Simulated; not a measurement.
# HGeGaCa, a composed functional: a self-consistent calculation at fixed positions

Program: an electronic-structure code (development build), plane waves with its own PAW datasets. The cell is a known structure type with other elements put in, at an estimated volume. It was generated, and needn't be a real material.

## Input

Lengths are in Å, energies in eV and positions fractional. Keys for the starting density, mixing and convergence are left out.

```yaml
crystal:
  lattice:
    - [2.139426, 3.70559, 0.0]
    - [-2.139426, 3.70559, 0.0]
    - [0.0, 0.0, 4.847421]
  atoms:
    - { symbol: H, position: [0.6667, 0.6666, 0.964] }
    - { symbol: Ge, position: [0.3333, 0.3334, 0.4465] }
    - { symbol: Ga, position: [0.6667, 0.6666, 0.6164] }
    - { symbol: Ca, position: [0.0, 0.0, 0.0] }
kpoints:
  mp_grid: { grid: [5, 5, 4], shift: [0.0, 0.0, 0.0] }
magnetization:
  spin_polarized: false
scf:
  occupations: { method: cold, width: 0.2614 }
  lower_state_search: "off"
hamiltonian:
  pseudopotentials: { kind: paw }
  xc: { exchange: { slater: 0.77, b88: 0.23 }, correlation: pbe }
basis:
  ecutwfc: 420
```

## Result

- Free energy: -9693.3351 eV per cell, -2423.3338 eV per atom (its zero depends on the PAW datasets)
- Energy extrapolated to zero smearing: -9693.3347 eV per cell
- Valence electrons: 38
- k-points at the start of the run: 33
- Spin: not polarised

Electrons near each atom are the smooth valence density's integral over a sphere (radii in Å: H 0.66, Ge 1.40, Ga 1.40, Ca 1.40). The spheres may overlap, only waves up to 11 Å⁻¹ are summed, and the values aren't ionic charges.

| Atom | Electrons |
|---|---|
| H 1 | 0.63 |
| Ge 2 | 12.92 |
| Ga 3 | 12.22 |
| Ca 4 | 8.40 |

Long-wave Fourier components of the smooth valence density, as its integral over the cell times exp(-iG·r), in electrons:

| h k l | d, Å | Re | Im |
|---|---|---|---|
| 0 0 1 | 4.847 | -11.1 | 3.66 |
| 0 1 0 | 3.706 | -4.35 | 0.00 |
| 1 0 0 | 3.706 | -4.34 | 0.00 |
| 1 1 0 | 3.706 | -4.34 | 0.00 |
| 0 1 1 | 2.944 | 4.92 | 1.09 |
| 0 1 -1 | 2.944 | 21.0 | 4.04 |
| 1 0 1 | 2.944 | 4.91 | 1.09 |
| 1 0 -1 | 2.944 | 21.0 | 4.04 |
| 1 1 1 | 2.944 | 21.0 | -4.04 |
| 1 1 -1 | 2.944 | 4.91 | -1.09 |
| 0 0 2 | 2.424 | 12.5 | -2.45 |
| 1 -1 0 | 2.139 | 19.3 | 0.00 |
| 1 2 0 | 2.139 | 19.3 | 0.00 |
| 2 1 0 | 2.139 | 19.3 | 0.00 |

This state isn't known to be the ground state.
